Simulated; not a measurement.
# Ru3LiB2, r2SCAN: a self-consistent calculation at fixed positions

Program: an electronic-structure code (development build), plane waves with its own PAW datasets. The cell is a known structure type with other elements put in, at an estimated volume. It was generated, and needn't be a real material.

## Input

Lengths are in Å, energies in eV and positions fractional. Keys for the starting density, mixing and convergence are left out.

```yaml
crystal:
  lattice:
    - [2.539412, 4.398387, 0.0]
    - [-2.539412, 4.398387, 0.0]
    - [0.0, 0.0, 2.801212]
  atoms:
    - { symbol: Ru, position: [0.5, 0.5, 0.5] }
    - { symbol: Ru, position: [0.5, 0.0, 0.5] }
    - { symbol: Ru, position: [0.0, 0.5, 0.5] }
    - { symbol: Li, position: [0.0, 0.0, 0.0] }
    - { symbol: B, position: [0.3333, 0.3334, 0.0] }
    - { symbol: B, position: [0.6666, 0.6667, 0.0] }
kpoints:
  mp_grid: { grid: [4, 4, 6], shift: [0.0, 0.0, 0.5] }
magnetization:
  spin_polarized: false
scf:
  occupations: { method: gaussian, width: 0.1044 }
  lower_state_search: "off"
hamiltonian:
  pseudopotentials: { kind: paw }
  xc: r2scan
basis:
  ecutwfc: 500
```

## Result

- Free energy: -18188.2455 eV per cell, -3031.3742 eV per atom (its zero depends on the PAW datasets)
- Energy extrapolated to zero smearing: -18188.2246 eV per cell
- Valence electrons: 57
- k-points at the start of the run: 21
- Spin: not polarised

Electrons near each atom are the smooth valence density's integral over a sphere (radii in Å: Ru 1.40, Li 1.40, B 1.15). The spheres may overlap, only waves up to 11 Å⁻¹ are summed, and the values aren't ionic charges.

| Atom | Electrons |
|---|---|
| Ru 1 | 16.13 |
| Ru 2 | 16.13 |
| Ru 3 | 16.13 |
| Li 4 | 2.89 |
| B 5 | 3.93 |
| B 6 | 3.93 |

Long-wave Fourier components of the smooth valence density, as its integral over the cell times exp(-iG·r), in electrons:

| h k l | d, Å | Re | Im |
|---|---|---|---|
| 0 1 0 | 4.398 | -12.3 | 0.00 |
| 1 0 0 | 4.398 | -12.3 | 0.00 |
| 1 1 0 | 4.398 | -12.3 | 0.00 |
| 0 0 1 | 2.801 | -22.8 | 0.00 |
| 1 -1 0 | 2.539 | -4.41 | 0.00 |
| 1 2 0 | 2.539 | -4.41 | 0.00 |
| 2 1 0 | 2.539 | -4.41 | 0.00 |
| 0 1 1 | 2.363 | 8.12 | 0.00 |
| 0 1 -1 | 2.363 | 8.12 | 0.00 |
| 1 0 1 | 2.363 | 8.12 | 0.00 |
| 1 0 -1 | 2.363 | 8.12 | 0.00 |
| 1 1 1 | 2.363 | 8.12 | 0.00 |
| 1 1 -1 | 2.363 | 8.12 | 0.00 |
| 0 2 0 | 2.199 | 20.9 | 0.00 |

This state isn't known to be the ground state.
